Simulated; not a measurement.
# RbSr2V3O10, LDA: a self-consistent calculation at fixed positions

Program: an electronic-structure code (development build), plane waves with its own PAW datasets. The cell is a known structure type with other elements put in, at an estimated volume. It was generated, and needn't be a real material.

## Input

Lengths are in Å, energies in eV and positions fractional. Keys for the starting density, mixing and convergence are left out.

```yaml
crystal:
  lattice:
    - [3.82782596, 0.0, 0.0]
    - [0.0, 3.82782596, 0.0]
    - [0.0, 0.0, 14.79168855]
  atoms:
    - { symbol: Rb, position: [0.5, 0.5, 0.5] }
    - { symbol: Sr, position: [0.5, 0.5, 0.14706] }
    - { symbol: Sr, position: [0.5, 0.5, 0.85294] }
    - { symbol: V, position: [0.0, 0.0, 0.0] }
    - { symbol: V, position: [0.0, 0.0, 0.28537] }
    - { symbol: V, position: [0.0, 0.0, 0.71463] }
    - { symbol: O, position: [0.0, 0.5, 0.0] }
    - { symbol: O, position: [0.5, 0.0, 0.0] }
    - { symbol: O, position: [0.0, 0.0, 0.1258] }
    - { symbol: O, position: [0.0, 0.0, 0.8742] }
    - { symbol: O, position: [0.0, 0.5, 0.2599] }
    - { symbol: O, position: [0.5, 0.0, 0.2599] }
    - { symbol: O, position: [0.0, 0.5, 0.7401] }
    - { symbol: O, position: [0.5, 0.0, 0.7401] }
    - { symbol: O, position: [0.0, 0.0, 0.396] }
    - { symbol: O, position: [0.0, 0.0, 0.604] }
kpoints:
  mp_grid: { grid: [5, 5, 2], shift: [0.5, 0.5, 0.0] }
magnetization:
  spin_polarized: false
scf:
  occupations: { method: fermi_dirac }
  lower_state_search: "off"
hamiltonian:
  pseudopotentials: { kind: paw }
  xc: lda
total_charge: -2
basis:
  ecutwfc: 420
```

## Result

- Free energy: -24192.0559 eV per cell, -1512.0035 eV per atom (its zero depends on the PAW datasets)
- Energy extrapolated to zero smearing: -24191.9176 eV per cell
- Valence electrons: 130
- k-points at the start of the run: 12
- Spin: not polarised

Electrons near each atom are the smooth valence density's integral over a sphere (radii in Å: Rb 1.40, Sr 1.40, V 1.40, O 0.95). The spheres may overlap, only waves up to 11 Å⁻¹ are summed, and the values aren't ionic charges.

| Atom | Electrons |
|---|---|
| Rb 1 | 7.46 |
| Sr 2 | 8.16 |
| Sr 3 | 8.16 |
| V 4 | 13.85 |
| V 5 | 13.87 |
| V 6 | 13.87 |
| O 7 | 5.71 |
| O 8 | 5.71 |
| O 9 | 5.69 |
| O 10 | 5.69 |
| O 11 | 5.70 |
| O 12 | 5.70 |
| O 13 | 5.70 |
| O 14 | 5.70 |
| O 15 | 5.73 |
| O 16 | 5.73 |

Long-wave Fourier components of the smooth valence density, as its integral over the cell times exp(-iG·r), in electrons:

| h k l | d, Å | Re | Im |
|---|---|---|---|
| 0 0 1 | 14.792 | 19.4 | 0.00 |
| 0 0 2 | 7.396 | -15.2 | 0.00 |
| 0 0 3 | 4.931 | 15.4 | 0.00 |
| 0 1 0 | 3.828 | 31.6 | 0.00 |
| 1 0 0 | 3.828 | 31.6 | 0.00 |
| 0 1 1 | 3.706 | 2.50 | 0.00 |
| 0 1 -1 | 3.706 | 2.50 | 0.00 |
| 1 0 1 | 3.706 | 2.50 | 0.00 |
| 1 0 -1 | 3.706 | 2.50 | 0.00 |
| 0 0 4 | 3.698 | 27.1 | 0.00 |
| 0 1 2 | 3.400 | -6.49 | 0.00 |
| 0 1 -2 | 3.400 | -6.49 | 0.00 |
| 1 0 2 | 3.400 | -6.49 | 0.00 |
| 1 0 -2 | 3.400 | -6.49 | 0.00 |

This state isn't known to be the ground state.
